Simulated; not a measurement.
# Gd2, PBE +U: a self-consistent calculation at fixed positions

Program: an electronic-structure code (development build), plane waves with its own PAW datasets. The cell matches entry 1522526 of the Crystallography Open Database, at 1.014 times its volume per atom.

## Input

Lengths are in Å, energies in eV and positions fractional. Keys for the starting density, mixing and convergence are left out.

```yaml
crystal:
  lattice:
    - [0.0, 4.06814219, 0.0]
    - [2.0340711, -2.0340711, 2.0340711]
    - [-4.06814219, 0.0, 4.06814219]
  atoms:
    - { symbol: Gd, position: [0.0, 0.0, 0.0] }
    - { symbol: Gd, position: [0.5, 0.0, 0.5] }
kpoints:
  mp_grid: { grid: [5, 6, 3], shift: [0.0, 0.0, 0.5] }
magnetization:
  spin_polarized: true
scf:
  occupations: { method: cold, width: 0.1471 }
hamiltonian:
  pseudopotentials: { kind: paw }
  xc: pbe
  hubbard: { projectors: atomic, sites: [{ species: Gd, l: f, u_eff: 3.57 }] }
basis:
  ecutwfc: 420
```

## Result

- Free energy: -18664.0975 eV per cell, -9332.0487 eV per atom (its zero depends on the PAW datasets)
- Energy extrapolated to zero smearing: -18664.0966 eV per cell
- Valence electrons: 36
- k-points at the start of the run: 46 (the crystal's symmetry wasn't imposed)
- Spin: collinear
- Total spin moment of the cell: about 15.8 μB

Electrons near each atom are the smooth valence density's integral over a sphere (radii in Å: Gd 1.40). The spheres may overlap, only waves up to 11 Å⁻¹ are summed, and the values aren't ionic charges. The spin moments are the program's own, from other spheres that don't overlap.

| Atom | Electrons | Spin moment, μB |
|---|---|---|
| Gd 1 | 15.69 | 7.54 |
| Gd 2 | 15.69 | 7.54 |

Long-wave Fourier components of the smooth valence density, as its integral over the cell times exp(-iG·r), in electrons:

| h k l | d, Å | Re | Im |
|---|---|---|---|
| 0 1 0 | 2.877 | 19.9 | 0.00 |
| 1 -1 1 | 2.877 | 19.9 | 0.00 |
| 1 -1 -1 | 2.877 | 19.9 | 0.00 |
| 0 0 2 | 2.877 | 19.9 | 0.00 |
| 1 0 1 | 2.877 | 19.9 | 0.00 |
| 1 0 -1 | 2.877 | 19.9 | 0.00 |
| 0 1 -2 | 2.034 | 13.5 | 0.00 |
| 0 1 2 | 2.034 | 13.5 | 0.00 |
| 2 -1 0 | 2.034 | 13.5 | 0.00 |
| 1 -2 1 | 1.661 | 9.19 | 0.00 |
| 1 -2 -1 | 1.661 | 9.19 | 0.00 |
| 2 -2 0 | 1.661 | 9.19 | 0.00 |
| 1 1 1 | 1.661 | 9.19 | 0.00 |
| 1 1 -1 | 1.661 | 9.19 | 0.00 |

This state isn't known to be the ground state.
